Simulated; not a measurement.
# F6YMnCs2, PBEsol +U: a self-consistent calculation at fixed positions

Program: an electronic-structure code (development build), plane waves with its own PAW datasets. The cell is a known structure type with other elements put in, at an estimated volume. It was generated, and needn't be a real material.

## Input

Lengths are in Å, energies in eV and positions fractional. Keys for the starting density, mixing and convergence are left out.

```yaml
crystal:
  lattice:
    - [0.0, 4.401143, 4.401143]
    - [4.401143, 0.0, 4.401143]
    - [4.401143, 4.401143, 0.0]
  symmetry: { detect: false, time_reversal: true }
  atoms:
    - { symbol: F, position: [0.785, 0.215, 0.215] }
    - { symbol: F, position: [0.215, 0.785, 0.215] }
    - { symbol: F, position: [0.215, 0.785, 0.785] }
    - { symbol: F, position: [0.785, 0.215, 0.785] }
    - { symbol: F, position: [0.215, 0.215, 0.785] }
    - { symbol: F, position: [0.785, 0.785, 0.215] }
    - { symbol: "Y", position: [0.5, 0.5, 0.5] }
    - { symbol: Mn, position: [0.0, 0.0, 0.0], spin: 4.5 }
    - { symbol: Cs, position: [0.25, 0.25, 0.25] }
    - { symbol: Cs, position: [0.75, 0.75, 0.75] }
kpoints:
  mp_grid: { grid: [4, 4, 4], shift: [0.0, 0.0, 0.0] }
magnetization:
  spin_polarized: true
scf:
  occupations: { method: methfessel_paxton, width: 0.0122 }
  lower_state_search: standard
hamiltonian:
  pseudopotentials: { kind: paw }
  xc: pbesol
  hubbard:
    projectors: all-electron-ortho-atomic
    sites:
      - { species: Mn, l: d, u_eff: 4.34 }
      - { species: F, l: p, u_eff: 0.0 }
    v: [{ species: [Mn, F], l: [d, p], v: 1.33, r_cut: 2.271 }]
total_charge: -1
basis:
  ecutwfc: 420
```

## Result

- Free energy: -23634.8560 eV per cell, -2363.4856 eV per atom (its zero depends on the PAW datasets)
- Energy extrapolated to zero smearing: -23634.8560 eV per cell
- Valence electrons: 87
- k-points at the start of the run: 36
- Spin: collinear
- Total spin moment of the cell: about 3.0 μB

Electrons near each atom are the smooth valence density's integral over a sphere (radii in Å: F 0.96, Y 1.40, Mn 1.40, Cs 1.40). The spheres may overlap, only waves up to 11 Å⁻¹ are summed, and the values aren't ionic charges. The spin moments are the program's own, from other spheres that don't overlap.

| Atom | Electrons | Spin moment, μB |
|---|---|---|
| F 1 | 6.75 | 0.03 |
| F 2 | 6.75 | 0.03 |
| F 3 | 6.75 | 0.03 |
| F 4 | 6.75 | 0.03 |
| F 5 | 6.75 | 0.03 |
| F 6 | 6.75 | 0.03 |
| Y 7 | 9.07 | -0.57 |
| Mn 8 | 15.81 | 3.84 |
| Cs 9 | 6.74 | -0.04 |
| Cs 10 | 6.74 | -0.04 |

Long-wave Fourier components of the smooth valence density, as its integral over the cell times exp(-iG·r), in electrons:

| h k l | d, Å | Re | Im |
|---|---|---|---|
| 0 0 1 | 5.082 | 13.2 | 0.00 |
| 0 1 0 | 5.082 | 13.1 | 0.00 |
| 1 0 0 | 5.082 | 13.2 | 0.00 |
| 1 1 1 | 5.082 | 13.2 | 0.00 |
| 0 1 1 | 4.401 | 23.3 | 0.00 |
| 1 0 1 | 4.401 | 23.3 | 0.00 |
| 1 1 0 | 4.401 | 23.3 | 0.00 |
| 0 1 -1 | 3.112 | 13.6 | 0.00 |
| 1 0 -1 | 3.112 | 13.4 | 0.00 |
| 1 1 2 | 3.112 | 13.4 | 0.00 |
| 1 2 1 | 3.112 | 13.6 | 0.00 |
| 1 -1 0 | 3.112 | 13.6 | 0.00 |
| 2 1 1 | 3.112 | 13.4 | 0.00 |
| 0 1 2 | 2.654 | 3.34 | 0.00 |

This state isn't known to be the ground state.
